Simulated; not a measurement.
# Mn2Sb2S4Br2, PBE: a self-consistent calculation at fixed positions

Program: an electronic-structure code (development build), plane waves with its own PAW datasets. The cell is strained, with displaced atoms. It was generated, and needn't be a real material.

## Input

Lengths are in Å, energies in eV and positions fractional. Keys for the starting density, mixing and convergence are left out.

```yaml
crystal:
  lattice:
    - [-0.071759, 3.630255, 0.008207]
    - [6.421078, -1.933167, -0.043907]
    - [0.228839, -0.023541, -9.603537]
  atoms:
    - { symbol: Mn, position: [0.021467, 0.004939, 0.501797] }
    - { symbol: Sb, position: [0.317531, 0.582325, 0.816203] }
    - { symbol: Sb, position: [0.752672, 0.425105, 0.195238] }
    - { symbol: S, position: [0.891928, 0.84425, 0.752787] }
    - { symbol: S, position: [0.064681, 0.159119, 0.242615] }
    - { symbol: Br, position: [0.325003, 0.712077, 0.432427] }
    - { symbol: Br, position: [0.63802, 0.276152, 0.560233] }
    - { symbol: S, position: [0.328991, 0.718701, 0.056452] }
    - { symbol: S, position: [0.685672, 0.298067, 0.951187] }
    - { symbol: Mn, position: [0.038552, 0.012106, 0.007207] }
kpoints:
  mp_grid: { grid: [5, 3, 2], shift: [0.0, 0.5, 0.0] }
magnetization:
  spin_polarized: false
scf:
  occupations: { method: fermi_dirac }
  lower_state_search: "off"
hamiltonian:
  pseudopotentials: { kind: paw }
  xc: pbe
total_charge: -1
basis:
  ecutwfc: 420
```

## Result

- Free energy: -29932.4687 eV per cell, -2993.2469 eV per atom (its zero depends on the PAW datasets)
- Energy extrapolated to zero smearing: -29932.2687 eV per cell
- Valence electrons: 99
- k-points at the start of the run: 16
- Spin: not polarised

Electrons near each atom are the smooth valence density's integral over a sphere (radii in Å: Mn 1.40, Sb 1.40, S 1.32, Br 1.40). The spheres may overlap, only waves up to 11 Å⁻¹ are summed, and the values aren't ionic charges.

| Atom | Electrons |
|---|---|
| Mn 1 | 14.19 |
| Sb 2 | 13.14 |
| Sb 3 | 13.12 |
| S 4 | 5.41 |
| S 5 | 5.42 |
| Br 6 | 6.10 |
| Br 7 | 6.12 |
| S 8 | 5.36 |
| S 9 | 5.37 |
| Mn 10 | 14.20 |

Long-wave Fourier components of the smooth valence density, as its integral over the cell times exp(-iG·r), in electrons:

| h k l | d, Å | Re | Im |
|---|---|---|---|
| 0 0 1 | 9.602 | 9.36 | -1.38 |
| 0 1 0 | 6.379 | 5.23 | -0.92 |
| 0 1 1 | 5.388 | -19.6 | 0.33 |
| 0 1 -1 | 5.242 | 3.44 | -0.20 |
| 0 0 2 | 4.801 | 13.6 | -0.49 |
| 0 1 2 | 3.892 | 21.6 | -4.23 |
| 0 1 -2 | 3.782 | 38.8 | 1.17 |
| 1 -1 0 | 3.525 | 12.6 | -1.54 |
| 1 0 0 | 3.455 | 16.9 | -2.96 |
| 1 -1 -1 | 3.322 | 9.13 | -3.05 |
| 1 -1 1 | 3.296 | -12.7 | 4.41 |
| 1 0 1 | 3.256 | 9.06 | -5.43 |
| 1 0 -1 | 3.247 | -10.3 | 3.47 |
| 0 0 3 | 3.201 | -16.5 | 0.26 |

This state isn't known to be the ground state.
